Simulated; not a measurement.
# OAl, PBE: a self-consistent calculation at fixed positions

Program: an electronic-structure code (development build), plane waves with its own PAW datasets. The system is an isolated atom, molecule or cluster in a periodic box.

## Input

Lengths are in Å, energies in eV and positions fractional. Keys for the starting density, mixing and convergence are left out.

```yaml
crystal:
  lattice:
    - [8.465987, 0.0, 0.0]
    - [0.0, 11.262971, 0.0]
    - [0.0, 0.0, 7.513849]
  atoms:
    - { symbol: O, position: [0.985948, 0.734095, 0.469352] }
    - { symbol: Al, position: [0.039282, 0.872876, 0.229725] }
kpoints:
  mp_grid: { grid: [1, 1, 1], shift: [0.0, 0.0, 0.0] }
magnetization:
  spin_polarized: false
scf:
  occupations: { method: fermi_dirac }
  lower_state_search: "off"
hamiltonian:
  pseudopotentials: { kind: paw }
  xc: pbe
basis:
  ecutwfc: 420
```

## Result

- Free energy: -1099.0361 eV per cell, -549.5181 eV per atom (its zero depends on the PAW datasets)
- Energy extrapolated to zero smearing: -1098.9061 eV per cell
- Valence electrons: 9
- k-points at the start of the run: 1
- Spin: not polarised

Electrons near each atom are the smooth valence density's integral over a sphere (radii in Å: O 0.95, Al 1.40). The spheres may overlap, only waves up to 11 Å⁻¹ are summed, and the values aren't ionic charges.

| Atom | Electrons |
|---|---|
| O 1 | 5.23 |
| Al 2 | 1.47 |

Long-wave Fourier components of the smooth valence density, as its integral over the cell times exp(-iG·r), in electrons:

| h k l | d, Å | Re | Im |
|---|---|---|---|
| 0 1 0 | 11.263 | 0.97 | 7.82 |
| 1 0 0 | 8.466 | 8.12 | 0.02 |
| 0 0 1 | 7.514 | -5.64 | -3.05 |
| 1 1 0 | 6.767 | 0.48 | 6.76 |
| 1 -1 0 | 6.767 | 0.89 | -7.54 |
| 0 1 1 | 6.251 | 3.10 | -6.67 |
| 0 1 -1 | 6.251 | -1.48 | -4.50 |
| 0 2 0 | 5.631 | -5.59 | 0.44 |
| 1 0 1 | 5.620 | -5.66 | -3.18 |
| 1 0 -1 | 5.620 | -5.08 | 2.03 |
| 1 1 1 | 5.029 | 2.98 | -6.31 |
| 1 1 -1 | 5.029 | -0.48 | -4.33 |
| 1 -1 1 | 5.029 | -2.07 | 4.58 |
| 1 -1 -1 | 5.029 | 2.47 | 5.99 |

This state isn't known to be the ground state.
